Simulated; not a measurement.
# KF8V4, PBE: a self-consistent calculation at fixed positions

Program: an electronic-structure code (development build), plane waves with its own PAW datasets. The cell is disordered. It was generated, and needn't be a real material.

## Input

Lengths are in Å, energies in eV and positions fractional. Keys for the starting density, mixing and convergence are left out.

```yaml
crystal:
  lattice:
    - [5.539125, 0.752457, 0.597541]
    - [-0.291372, 5.451767, 0.957804]
    - [-0.371582, 0.974428, 6.311774]
  atoms:
    - { symbol: K, position: [0.136952, 0.063982, 0.194852] }
    - { symbol: F, position: [0.752663, 0.825136, 0.127902] }
    - { symbol: F, position: [0.010313, 0.641993, 0.108546] }
    - { symbol: F, position: [0.830107, 0.822055, 0.794839] }
    - { symbol: F, position: [0.554318, 0.322235, 0.482083] }
    - { symbol: V, position: [0.649091, 0.215683, 0.854968] }
    - { symbol: V, position: [0.45479, 0.565051, 0.108534] }
    - { symbol: V, position: [0.003347, 0.458872, 0.495539] }
    - { symbol: V, position: [0.533462, 0.761941, 0.577873] }
    - { symbol: F, position: [0.352788, 0.954385, 0.833551] }
    - { symbol: F, position: [0.818179, 0.059882, 0.538889] }
    - { symbol: F, position: [0.6795, 0.185025, 0.293248] }
    - { symbol: F, position: [0.070974, 0.038694, 0.737116] }
kpoints:
  mp_grid: { grid: [3, 4, 3], shift: [0.0, 0.5, 0.5] }
magnetization:
  spin_polarized: false
scf:
  occupations: { method: fermi_dirac }
  lower_state_search: "off"
hamiltonian:
  pseudopotentials: { kind: paw }
  xc: pbe
basis:
  ecutwfc: 420
```

## Result

- Free energy: -19632.0346 eV per cell, -1510.1565 eV per atom (its zero depends on the PAW datasets)
- Energy extrapolated to zero smearing: -19631.6517 eV per cell
- Valence electrons: 117
- k-points at the start of the run: 18
- Spin: not polarised

Electrons near each atom are the smooth valence density's integral over a sphere (radii in Å: K 1.40, F 0.96, V 1.40). The spheres may overlap, only waves up to 11 Å⁻¹ are summed, and the values aren't ionic charges.

| Atom | Electrons |
|---|---|
| K 1 | 7.89 |
| F 2 | 6.67 |
| F 3 | 6.64 |
| F 4 | 6.65 |
| F 5 | 6.68 |
| V 6 | 11.54 |
| V 7 | 11.53 |
| V 8 | 11.50 |
| V 9 | 11.51 |
| F 10 | 6.67 |
| F 11 | 6.72 |
| F 12 | 6.70 |
| F 13 | 6.67 |

Long-wave Fourier components of the smooth valence density, as its integral over the cell times exp(-iG·r), in electrons:

| h k l | d, Å | Re | Im |
|---|---|---|---|
| 0 0 1 | 6.049 | -3.35 | 4.12 |
| 1 0 0 | 5.590 | -6.66 | 20.2 |
| 0 1 0 | 5.228 | 8.92 | 1.85 |
| 0 1 1 | 4.781 | 3.26 | 25.6 |
| 1 0 1 | 4.187 | -7.25 | -8.67 |
| 1 0 -1 | 4.029 | -0.17 | -3.89 |
| 1 1 0 | 3.982 | 8.77 | 4.94 |
| 1 1 1 | 3.837 | 10.6 | 5.66 |
| 1 -1 0 | 3.673 | -0.16 | 4.26 |
| 1 -1 -1 | 3.460 | 8.01 | -9.01 |
| 0 1 -1 | 3.449 | 4.26 | -5.62 |
| 0 1 2 | 3.078 | 0.55 | 10.9 |
| 0 0 2 | 3.025 | 2.22 | -12.4 |
| 1 1 -1 | 2.977 | -1.86 | 7.17 |

This state isn't known to be the ground state.
